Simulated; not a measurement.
# NaCl6, PBE: a self-consistent calculation at fixed positions

Program: an electronic-structure code (development build), plane waves with its own PAW datasets. The system is an isolated atom, molecule or cluster in a periodic box.

## Input

Lengths are in Å, energies in eV and positions fractional. Keys for the starting density, mixing and convergence are left out.

```yaml
crystal:
  lattice:
    - [14.992924, 0.0, 0.0]
    - [0.0, 16.088811, 0.0]
    - [0.0, 0.0, 14.716843]
  atoms:
    - { symbol: Na, position: [0.503681794, 0.503476382, 0.504476784] }
    - { symbol: Cl, position: [0.530229043, 0.654158585, 0.466433422] }
    - { symbol: Cl, position: [0.628879805, 0.509403047, 0.62122874] }
    - { symbol: Cl, position: [0.471202829, 0.345841415, 0.539041559] }
    - { symbol: Cl, position: [0.371120195, 0.503594427, 0.378082242] }
    - { symbol: Cl, position: [0.617870189, 0.46883587, 0.378595629] }
    - { symbol: Cl, position: [0.384566145, 0.545992828, 0.621917758] }
kpoints:
  mp_grid: { grid: [1, 1, 1], shift: [0.0, 0.0, 0.0] }
magnetization:
  spin_polarized: false
scf:
  occupations: { method: fermi_dirac, width: 0.0292 }
  lower_state_search: "off"
hamiltonian:
  pseudopotentials: { kind: paw }
  xc: pbe
total_charge: 1
basis:
  ecutwfc: 420
```

## Result

- Free energy: -7950.6538 eV per cell, -1135.8077 eV per atom (its zero depends on the PAW datasets)
- Energy extrapolated to zero smearing: -7950.5453 eV per cell
- Valence electrons: 50
- k-points at the start of the run: 1
- Spin: not polarised

Electrons near each atom are the smooth valence density's integral over a sphere (radii in Å: Na 1.40, Cl 1.28). The spheres may overlap, only waves up to 11 Å⁻¹ are summed, and the values aren't ionic charges.

| Atom | Electrons |
|---|---|
| Na 1 | 8.50 |
| Cl 2 | 5.82 |
| Cl 3 | 5.82 |
| Cl 4 | 5.81 |
| Cl 5 | 5.80 |
| Cl 6 | 5.81 |
| Cl 7 | 5.81 |

Long-wave Fourier components of the smooth valence density, as its integral over the cell times exp(-iG·r), in electrons:

| h k l | d, Å | Re | Im |
|---|---|---|---|
| 0 1 0 | 16.089 | -42.7 | 1.35 |
| 1 0 0 | 14.993 | -40.9 | 0.34 |
| 0 0 1 | 14.717 | -40.9 | 0.47 |
| 1 1 0 | 10.969 | 34.1 | -1.40 |
| 1 -1 0 | 10.969 | 34.3 | 0.60 |
| 0 1 1 | 10.859 | 34.4 | -1.29 |
| 0 1 -1 | 10.859 | 34.1 | -0.78 |
| 1 0 1 | 10.503 | 34.4 | -0.84 |
| 1 0 -1 | 10.503 | 34.3 | 0.16 |
| 1 1 1 | 8.795 | -28.0 | 1.46 |
| 1 1 -1 | 8.795 | -27.4 | 0.86 |
| 1 -1 1 | 8.795 | -27.8 | -0.07 |
| 1 -1 -1 | 8.795 | -29.7 | -0.77 |
| 0 2 0 | 8.044 | 27.3 | -2.41 |

This state isn't known to be the ground state.
